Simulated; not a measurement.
# Cl2Ba3O5Co2, r2SCAN: a self-consistent calculation at fixed positions

Program: an electronic-structure code (development build), plane waves with its own PAW datasets. The cell is a slab in vacuum. It was generated, and needn't be a real material.

## Input

Lengths are in Å, energies in eV and positions fractional. Keys for the starting density, mixing and convergence are left out.

```yaml
crystal:
  lattice:
    - [5.440251, 0.0, 0.0]
    - [-0.155309, 12.137685, 0.0]
    - [0.0, 0.0, 12.439246]
  atoms:
    - { symbol: Cl, position: [0.739163, 0.630827, 0.197999] }
    - { symbol: Cl, position: [0.73963, 0.418714, 0.013819] }
    - { symbol: Ba, position: [0.253979, 0.324469, 0.039825] }
    - { symbol: Ba, position: [0.256489, 0.727856, 0.173388] }
    - { symbol: Ba, position: [0.244053, 0.023902, 0.109123] }
    - { symbol: O, position: [0.741536, 0.025214, 0.106335] }
    - { symbol: O, position: [0.497383, 0.218576, 0.175922] }
    - { symbol: O, position: [0.997884, 0.218164, 0.171466] }
    - { symbol: O, position: [0.998298, 0.826325, 0.036786] }
    - { symbol: O, position: [0.49202, 0.827925, 0.038188] }
    - { symbol: Co, position: [0.75486, 0.870645, 0.144095] }
    - { symbol: Co, position: [0.752085, 0.17165, 0.072612] }
kpoints:
  mp_grid: { grid: [4, 2, 1], shift: [0.5, 0.5, 0.0] }
magnetization:
  spin_polarized: false
scf:
  occupations: { method: fermi_dirac, width: 0.0229 }
  lower_state_search: "off"
hamiltonian:
  pseudopotentials: { kind: paw }
  xc: r2scan
basis:
  ecutwfc: 500
```

## Result

- Free energy: -33165.3836 eV per cell, -2763.7820 eV per atom (its zero depends on the PAW datasets)
- Energy extrapolated to zero smearing: -33165.3801 eV per cell
- Valence electrons: 108
- k-points at the start of the run: 4
- Spin: not polarised

Electrons near each atom are the smooth valence density's integral over a sphere (radii in Å: Cl 1.28, Ba 1.40, O 0.95, Co 1.39). The spheres may overlap, only waves up to 11 Å⁻¹ are summed, and the values aren't ionic charges.

| Atom | Electrons |
|---|---|
| Cl 1 | 6.21 |
| Cl 2 | 6.22 |
| Ba 3 | 7.42 |
| Ba 4 | 7.45 |
| Ba 5 | 7.37 |
| O 6 | 5.65 |
| O 7 | 5.48 |
| O 8 | 5.51 |
| O 9 | 5.47 |
| O 10 | 5.48 |
| Co 11 | 16.57 |
| Co 12 | 16.89 |

Long-wave Fourier components of the smooth valence density, as its integral over the cell times exp(-iG·r), in electrons:

| h k l | d, Å | Re | Im |
|---|---|---|---|
| 0 0 1 | 12.439 | 76.2 | -60.7 |
| 0 1 0 | 12.138 | 26.0 | -3.45 |
| 0 1 1 | 8.687 | 23.0 | -24.8 |
| 0 1 -1 | 8.687 | 16.8 | 10.5 |
| 0 0 2 | 6.220 | 15.7 | -69.2 |
| 0 2 0 | 6.069 | -23.1 | 6.73 |
| 0 1 2 | 5.535 | 2.39 | -38.0 |
| 0 1 -2 | 5.535 | 5.65 | 15.7 |
| 0 2 1 | 5.454 | -17.4 | 24.9 |
| 0 2 -1 | 5.454 | -10.7 | -4.92 |
| 1 0 0 | 5.440 | -0.63 | 27.7 |
| 1 -1 0 | 4.988 | -0.67 | 11.3 |
| 1 0 1 | 4.984 | 16.1 | 20.6 |
| 1 0 -1 | 4.984 | -16.5 | 19.8 |

This state isn't known to be the ground state.
